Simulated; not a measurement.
# NdAl2Ge2, PBE: a self-consistent calculation at fixed positions

Program: an electronic-structure code (development build), plane waves with its own PAW datasets. The cell is a known structure type with other elements put in, then strained and with its atoms displaced. It was generated, and needn't be a real material.

## Input

Lengths are in Å, energies in eV and positions fractional. Keys for the starting density, mixing and convergence are left out.

```yaml
crystal:
  lattice:
    - [4.346892, -0.03193, 0.02964]
    - [-2.201098, 3.790304, -0.032737]
    - [0.046586, -0.032518, 6.882755]
  atoms:
    - { symbol: Nd, position: [0.990036, 0.993697, 0.982966] }
    - { symbol: Al, position: [0.342768, 0.642929, 0.618359] }
    - { symbol: Al, position: [0.616555, 0.341714, 0.349225] }
    - { symbol: Ge, position: [0.295644, 0.613088, 0.260136] }
    - { symbol: Ge, position: [0.665999, 0.292856, 0.752271] }
kpoints:
  mp_grid: { grid: [5, 5, 3], shift: [0.0, 0.0, 0.5] }
magnetization:
  spin_polarized: false
scf:
  occupations: { method: fermi_dirac }
  lower_state_search: "off"
hamiltonian:
  pseudopotentials: { kind: paw }
  xc: pbe
basis:
  ecutwfc: 420
```

## Result

- Free energy: -16996.1411 eV per cell, -3399.2282 eV per atom (its zero depends on the PAW datasets)
- Energy extrapolated to zero smearing: -16995.8075 eV per cell
- Valence electrons: 48
- k-points at the start of the run: 38
- Spin: not polarised

Electrons near each atom are the smooth valence density's integral over a sphere (radii in Å: Nd 1.40, Al 1.40, Ge 1.40). The spheres may overlap, only waves up to 11 Å⁻¹ are summed, and the values aren't ionic charges.

| Atom | Electrons |
|---|---|
| Nd 1 | 11.53 |
| Al 2 | 2.04 |
| Al 3 | 2.06 |
| Ge 4 | 13.21 |
| Ge 5 | 13.10 |

Long-wave Fourier components of the smooth valence density, as its integral over the cell times exp(-iG·r), in electrons:

| h k l | d, Å | Re | Im |
|---|---|---|---|
| 0 0 1 | 6.882 | 8.19 | 0.98 |
| 1 -1 0 | 3.790 | -4.21 | 2.34 |
| 0 1 0 | 3.774 | -4.02 | -3.16 |
| 1 0 0 | 3.743 | -1.58 | -0.70 |
| 0 0 2 | 3.441 | -13.5 | 3.25 |
| 1 -1 1 | 3.343 | 23.4 | -2.91 |
| 0 1 -1 | 3.322 | -7.40 | -6.23 |
| 1 0 1 | 3.298 | -10.0 | 0.06 |
| 1 -1 -1 | 3.297 | -8.01 | 1.62 |
| 0 1 1 | 3.296 | 23.9 | 5.46 |
| 1 0 -1 | 3.279 | 25.7 | 2.68 |
| 1 -1 2 | 2.569 | 14.3 | -0.97 |
| 0 1 -2 | 2.555 | 14.3 | 2.85 |
| 1 0 2 | 2.542 | 12.5 | 1.67 |

This state isn't known to be the ground state.
